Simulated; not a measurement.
# GdS2K, PBE: a self-consistent calculation at fixed positions

Program: an electronic-structure code (development build), plane waves with its own PAW datasets. The cell is a known structure type with other elements put in, at an estimated volume. It was generated, and needn't be a real material.

## Input

Lengths are in Å, energies in eV and positions fractional. Keys for the starting density, mixing and convergence are left out.

```yaml
crystal:
  lattice:
    - [1.9844711, 3.43720034, 0.0]
    - [-1.9844711, 3.43720034, 0.0]
    - [0.0, -2.29146656, 7.48629742]
  atoms:
    - { symbol: Gd, position: [0.5, 0.5, 0.5], spin: 7, spin_axis: [1.0, 0.0, 0.0] }
    - { symbol: S, position: [0.2309, 0.2309, 0.6927] }
    - { symbol: S, position: [0.7691, 0.7691, 0.3073] }
    - { symbol: K, position: [0.0, 0.0, 0.0] }
kpoints:
  mp_grid: { grid: [5, 5, 3], shift: [0.0, 0.0, 0.0] }
magnetization:
  noncollinear: true
  spin_orbit: false
  spin_spiral: { q: [-0.076, 0.461, -0.446] }
scf:
  occupations: { method: fermi_dirac }
hamiltonian:
  pseudopotentials: { kind: paw }
  xc: pbe
basis:
  ecutwfc: 420
```

## Result

- Free energy: -12681.5636 eV per cell, -3170.3909 eV per atom (its zero depends on the PAW datasets)
- Energy extrapolated to zero smearing: -12681.5636 eV per cell
- Valence electrons: 39
- k-points at the start of the run: 38
- Spin: spinor wavefunctions

Electrons near each atom are the smooth valence density's integral over a sphere (radii in Å: Gd 1.40, S 1.32, K 1.40). The spheres may overlap, only waves up to 11 Å⁻¹ are summed, and the values aren't ionic charges. The spin moments are the program's own, under a smooth weight round each atom that overlaps its neighbours', so an atom can show some of a neighbour's spin and they needn't add up to the total. Each is in the spiral's frame at its atom.

| Atom | Electrons | Spin moment (x, y, z), μB |
|---|---|---|
| Gd 1 | 15.78 | 6.63, 0.00, 0.00 |
| S 2 | 5.44 | 0.00, 0.00, 0.00 |
| S 3 | 5.44 | 0.00, 0.00, 0.00 |
| K 4 | 7.84 | 0.00, 0.00, 0.00 |

Long-wave Fourier components of the smooth valence density, as its integral over the cell times exp(-iG·r), in electrons:

| h k l | d, Å | Re | Im |
|---|---|---|---|
| 0 0 1 | 7.486 | -12.0 | 0.00 |
| 0 0 2 | 3.743 | 12.6 | 0.00 |
| 1 0 0 | 3.398 | -5.04 | 0.00 |
| 0 1 0 | 3.398 | -5.04 | 0.00 |
| 1 1 -1 | 3.398 | -5.04 | 0.00 |
| 1 0 -1 | 3.287 | 10.6 | 0.00 |
| 0 1 -1 | 3.287 | 10.6 | 0.00 |
| 1 1 0 | 3.287 | 10.6 | 0.00 |
| 0 1 1 | 2.932 | 19.8 | 0.00 |
| 1 0 1 | 2.932 | 19.8 | 0.00 |
| 1 1 -2 | 2.932 | 19.8 | 0.00 |
| 1 0 -2 | 2.730 | -2.42 | 0.00 |
| 0 1 -2 | 2.730 | -2.42 | 0.00 |
| 1 1 1 | 2.730 | -2.42 | 0.00 |

This state isn't known to be the ground state.
